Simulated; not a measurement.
# LuO6RuBa2, a composed functional: a self-consistent calculation at fixed positions

Program: an electronic-structure code (development build), plane waves with its own PAW datasets. The cell is strained, with displaced atoms. It was generated, and needn't be a real material.

## Input

Lengths are in Å, energies in eV and positions fractional. Keys for the starting density, mixing and convergence are left out.

```yaml
crystal:
  lattice:
    - [0.032511, 4.225629, 4.096185]
    - [4.217552, 0.02423, 4.104467]
    - [4.160268, 4.176627, 0.081513]
  atoms:
    - { symbol: Lu, position: [0.955951, 0.024108, 0.038459] }
    - { symbol: O, position: [0.735404, 0.261739, 0.271592] }
    - { symbol: O, position: [0.258417, 0.755615, 0.229235] }
    - { symbol: O, position: [0.238135, 0.736946, 0.795713] }
    - { symbol: O, position: [0.748108, 0.272392, 0.67583] }
    - { symbol: O, position: [0.29878, 0.271376, 0.688727] }
    - { symbol: O, position: [0.735162, 0.705425, 0.292435] }
    - { symbol: Ru, position: [0.471138, 0.506166, 0.515765] }
    - { symbol: Ba, position: [0.257172, 0.229249, 0.270332] }
    - { symbol: Ba, position: [0.701528, 0.762746, 0.781467] }
kpoints:
  mp_grid: { grid: [2, 2, 2], shift: [0, 0, 0] }
magnetization:
  spin_polarized: false
scf:
  occupations: { method: gaussian, width: 0.0875 }
hamiltonian:
  pseudopotentials: { kind: paw }
  xc:
    exchange: hjs_pbesol
    correlation: pbesol
    exx: { coeff: 0.167, omega: 0.251 }
basis:
  ecutwfc: 420
```

## Result

The hybrid ran on the mesh above. Its free energy and density were then corrected to a 4×4×4 mesh, by adding the change that a PBEsol run showed between the two meshes.

- Free energy: -35602.7965 eV per cell, -3560.2797 eV per atom (its zero depends on the PAW datasets)
- Valence electrons: 97
- k-points at the start of the run: 8
- Spin: not polarised

Electrons near each atom are the smooth valence density's integral over a sphere (radii in Å: Lu 1.40, O 0.95, Ru 1.40, Ba 1.40). The spheres may overlap, only waves up to 11 Å⁻¹ are summed, and the values aren't ionic charges.

| Atom | Electrons |
|---|---|
| Lu 1 | 23.37 |
| O 2 | 5.75 |
| O 3 | 5.70 |
| O 4 | 5.63 |
| O 5 | 5.71 |
| O 6 | 5.86 |
| O 7 | 5.72 |
| Ru 8 | 16.41 |
| Ba 9 | 7.38 |
| Ba 10 | 7.40 |

Long-wave Fourier components of the smooth valence density, as its integral over the cell times exp(-iG·r), in electrons:

| h k l | d, Å | Re | Im |
|---|---|---|---|
| 1 1 1 | 4.834 | 6.30 | -3.24 |
| 0 1 0 | 4.795 | 5.82 | -2.58 |
| 1 0 0 | 4.782 | 3.06 | 3.43 |
| 0 0 1 | 4.707 | 3.90 | -4.83 |
| 1 0 1 | 4.189 | 31.7 | -2.68 |
| 0 1 1 | 4.172 | 29.5 | -2.06 |
| 1 1 0 | 4.058 | 32.2 | 2.60 |
| 1 -1 0 | 2.965 | 21.9 | 6.92 |
| 1 1 2 | 2.947 | 24.2 | -7.96 |
| 1 2 1 | 2.941 | 23.7 | -3.24 |
| 2 1 1 | 2.941 | 24.0 | 4.43 |
| 0 1 -1 | 2.889 | 25.0 | 8.27 |
| 1 0 -1 | 2.878 | 21.6 | 8.61 |
| 2 1 2 | 2.531 | 10.2 | -1.19 |

This state isn't known to be the ground state.
